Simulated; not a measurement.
# Mn2Se2O4Cl6, r2SCAN: a self-consistent calculation at fixed positions

Program: an electronic-structure code (development build), plane waves with its own PAW datasets. The cell is a known structure type with other elements put in, at an estimated volume. It was generated, and needn't be a real material.

## Input

Lengths are in Å, energies in eV and positions fractional. Keys for the starting density, mixing and convergence are left out.

```yaml
crystal:
  lattice:
    - [6.23467984, 0.0, 0.0]
    - [-2.4419629, 6.99231233, 0.0]
    - [-2.25189046, -1.39763376, 7.41556147]
  atoms:
    - { symbol: Mn, position: [0.29391, 0.80173, 0.15625] }
    - { symbol: Mn, position: [0.70609, 0.19827, 0.84375] }
    - { symbol: Se, position: [0.38633, 0.75372, 0.77283] }
    - { symbol: Se, position: [0.61367, 0.24628, 0.22717] }
    - { symbol: O, position: [0.382, 0.7677, 0.9637] }
    - { symbol: O, position: [0.618, 0.2323, 0.0363] }
    - { symbol: O, position: [0.5814, 0.9379, 0.7692] }
    - { symbol: O, position: [0.4186, 0.0621, 0.2308] }
    - { symbol: Cl, position: [0.46215, 0.67201, 0.35508] }
    - { symbol: Cl, position: [0.53785, 0.32799, 0.64492] }
    - { symbol: Cl, position: [0.91884, 0.71687, 0.08914] }
    - { symbol: Cl, position: [0.08116, 0.28313, 0.91086] }
    - { symbol: Cl, position: [0.07711, 0.79712, 0.63785] }
    - { symbol: Cl, position: [0.92289, 0.20288, 0.36215] }
kpoints:
  mp_grid: { grid: [3, 3, 3], shift: [0.0, 0.0, 0.0] }
magnetization:
  spin_polarized: false
scf:
  occupations: { method: fermi_dirac }
  lower_state_search: "off"
hamiltonian:
  pseudopotentials: { kind: paw }
  xc: r2scan
basis:
  ecutwfc: 500
```

## Result

- Free energy: -27535.4164 eV per cell, -1966.8155 eV per atom (its zero depends on the PAW datasets)
- Energy extrapolated to zero smearing: -27535.3968 eV per cell
- Valence electrons: 128
- k-points at the start of the run: 14
- Spin: not polarised

Electrons near each atom are the smooth valence density's integral over a sphere (radii in Å: Mn 1.40, Se 1.40, O 0.95, Cl 1.28). The spheres may overlap, only waves up to 11 Å⁻¹ are summed, and the values aren't ionic charges.

| Atom | Electrons |
|---|---|
| Mn 1 | 15.56 |
| Mn 2 | 15.56 |
| Se 3 | 18.09 |
| Se 4 | 18.09 |
| O 5 | 6.14 |
| O 6 | 6.14 |
| O 7 | 6.12 |
| O 8 | 6.12 |
| Cl 9 | 6.27 |
| Cl 10 | 6.27 |
| Cl 11 | 6.27 |
| Cl 12 | 6.27 |
| Cl 13 | 6.35 |
| Cl 14 | 6.35 |

Long-wave Fourier components of the smooth valence density, as its integral over the cell times exp(-iG·r), in electrons:

| h k l | d, Å | Re | Im |
|---|---|---|---|
| 0 0 1 | 7.416 | 26.9 | 0.00 |
| 0 1 0 | 6.871 | 16.3 | 0.00 |
| 0 1 -1 | 5.582 | 13.8 | 0.00 |
| 1 0 0 | 5.558 | -36.6 | 0.00 |
| 1 -1 0 | 5.396 | -55.2 | 0.00 |
| 1 0 -1 | 5.378 | -5.18 | 0.00 |
| 1 -1 -1 | 4.778 | -3.13 | 0.00 |
| 0 1 1 | 4.631 | -1.28 | 0.00 |
| 1 -1 1 | 4.041 | -40.5 | 0.00 |
| 1 0 1 | 3.877 | -9.51 | 0.00 |
| 1 1 -1 | 3.843 | 2.98 | 0.00 |
| 0 0 2 | 3.708 | -32.3 | 0.00 |
| 1 1 0 | 3.707 | 36.4 | 0.00 |
| 1 0 -2 | 3.697 | 38.1 | 0.00 |

This state isn't known to be the ground state.
